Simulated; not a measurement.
# SrSb3Zn, PBE: a self-consistent calculation at fixed positions

Program: an electronic-structure code (development build), plane waves with its own PAW datasets. The cell is a known structure type with other elements put in, then strained and with its atoms displaced. It was generated, and needn't be a real material.

## Input

Lengths are in Å, energies in eV and positions fractional. Keys for the starting density, mixing and convergence are left out.

```yaml
crystal:
  lattice:
    - [0.054628, 4.73254, -0.187458]
    - [5.009688, 0.054628, -0.072045]
    - [2.629167, 2.646, -6.574817]
  atoms:
    - { symbol: Sr, position: [0.004148, 0.016252, 0.003162] }
    - { symbol: Sb, position: [0.615872, 0.606919, 0.765485] }
    - { symbol: Sb, position: [0.395675, 0.394316, 0.206466] }
    - { symbol: Sb, position: [0.757309, 0.287773, 0.472929] }
    - { symbol: Zn, position: [0.283785, 0.758552, 0.469512] }
kpoints:
  mp_grid: { grid: [4, 4, 3], shift: [0.0, 0.0, 0.0] }
magnetization:
  spin_polarized: false
scf:
  occupations: { method: fermi_dirac }
  lower_state_search: "off"
hamiltonian:
  pseudopotentials: { kind: paw }
  xc: pbe
basis:
  ecutwfc: 420
```

## Result

- Free energy: -26317.3283 eV per cell, -5263.4657 eV per atom (its zero depends on the PAW datasets)
- Energy extrapolated to zero smearing: -26317.2755 eV per cell
- Valence electrons: 67
- k-points at the start of the run: 26
- Spin: not polarised

Electrons near each atom are the smooth valence density's integral over a sphere (radii in Å: Sr 1.40, Sb 1.40, Zn 1.40). The spheres may overlap, only waves up to 11 Å⁻¹ are summed, and the values aren't ionic charges.

| Atom | Electrons |
|---|---|
| Sr 1 | 7.95 |
| Sb 2 | 13.08 |
| Sb 3 | 13.13 |
| Sb 4 | 13.04 |
| Zn 5 | 11.00 |

Long-wave Fourier components of the smooth valence density, as its integral over the cell times exp(-iG·r), in electrons:

| h k l | d, Å | Re | Im |
|---|---|---|---|
| 0 0 1 | 6.428 | -10.8 | -4.02 |
| 0 1 1 | 4.711 | -8.76 | -0.74 |
| 0 1 0 | 4.622 | -13.9 | -1.79 |
| 1 0 1 | 4.548 | -9.54 | -2.64 |
| 1 0 0 | 4.324 | -12.6 | 2.06 |
| 1 1 1 | 3.471 | 6.12 | 1.97 |
| 1 -1 0 | 3.400 | 6.19 | -0.68 |
| 1 0 2 | 3.304 | 13.0 | 1.35 |
| 0 1 2 | 3.302 | 12.7 | -0.24 |
| 0 0 2 | 3.214 | 4.61 | 3.13 |
| 0 1 -1 | 3.212 | 15.1 | -1.08 |
| 1 1 2 | 3.158 | 25.5 | 1.12 |
| 1 0 -1 | 3.056 | 14.7 | -2.10 |
| 1 -1 1 | 3.053 | 25.3 | 3.91 |

This state isn't known to be the ground state.
